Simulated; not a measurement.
# Ge4Pr4, PBE: a self-consistent calculation at fixed positions

Program: an electronic-structure code (development build), plane waves with its own PAW datasets. The cell is disordered. It was generated, and needn't be a real material.

## Input

Lengths are in Å, energies in eV and positions fractional. Keys for the starting density, mixing and convergence are left out.

```yaml
crystal:
  lattice:
    - [6.857043, 0.891527, 0.374829]
    - [-1.435293, 5.491185, -0.680649]
    - [-0.084366, 0.901089, 5.785776]
  atoms:
    - { symbol: Ge, position: [0.596417, 0.742151, 0.381533] }
    - { symbol: Ge, position: [0.597439, 0.912823, 0.864819] }
    - { symbol: Ge, position: [0.281619, 0.904349, 0.168098] }
    - { symbol: Ge, position: [0.874559, 0.641938, 0.00469] }
    - { symbol: Pr, position: [0.365796, 0.448793, 0.987134] }
    - { symbol: Pr, position: [0.058287, 0.569944, 0.537362] }
    - { symbol: Pr, position: [0.910774, 0.141048, 0.14399] }
    - { symbol: Pr, position: [0.500321, 0.221229, 0.487194] }
kpoints:
  mp_grid: { grid: [3, 3, 3], shift: [0.5, 0.0, 0.5] }
magnetization:
  spin_polarized: false
scf:
  occupations: { method: fermi_dirac }
  lower_state_search: "off"
hamiltonian:
  pseudopotentials: { kind: paw }
  xc: pbe
basis:
  ecutwfc: 420
```

## Result

- Free energy: -44917.2710 eV per cell, -5614.6589 eV per atom (its zero depends on the PAW datasets)
- Energy extrapolated to zero smearing: -44916.3914 eV per cell
- Valence electrons: 108
- k-points at the start of the run: 14
- Spin: not polarised

Electrons near each atom are the smooth valence density's integral over a sphere (radii in Å: Ge 1.40, Pr 1.40). The spheres may overlap, only waves up to 11 Å⁻¹ are summed, and the values aren't ionic charges.

| Atom | Electrons |
|---|---|
| Ge 1 | 12.82 |
| Ge 2 | 12.86 |
| Ge 3 | 12.94 |
| Ge 4 | 12.84 |
| Pr 5 | 10.51 |
| Pr 6 | 10.40 |
| Pr 7 | 10.50 |
| Pr 8 | 10.51 |

Long-wave Fourier components of the smooth valence density, as the integral over the cell of the density times exp(-iG·r), in electrons:

| h k l | d, Å | Re | Im |
|---|---|---|---|
| 1 0 0 | 6.851 | -13.4 | 5.07 |
| 0 0 1 | 5.841 | 14.2 | -16.0 |
| 0 1 0 | 5.662 | 2.12 | 19.1 |
| 1 -1 0 | 4.683 | -6.33 | 4.05 |
| 1 0 1 | 4.592 | 2.06 | -0.97 |
| 1 0 -1 | 4.310 | 12.9 | 4.00 |
| 0 1 1 | 4.153 | 8.35 | -0.93 |
| 1 1 0 | 4.103 | -20.1 | 0.36 |
| 0 1 -1 | 3.983 | 2.30 | 12.1 |
| 1 -1 1 | 3.670 | 0.91 | -1.43 |
| 1 -1 -1 | 3.637 | 8.15 | 3.85 |
| 1 1 1 | 3.472 | -16.4 | -16.3 |
| 2 0 0 | 3.425 | 11.1 | 3.00 |
| 1 1 -1 | 3.254 | 17.5 | 9.61 |

This state isn't known to be the ground state. Spin polarisation was switched off, and a magnetic state may lie much lower.
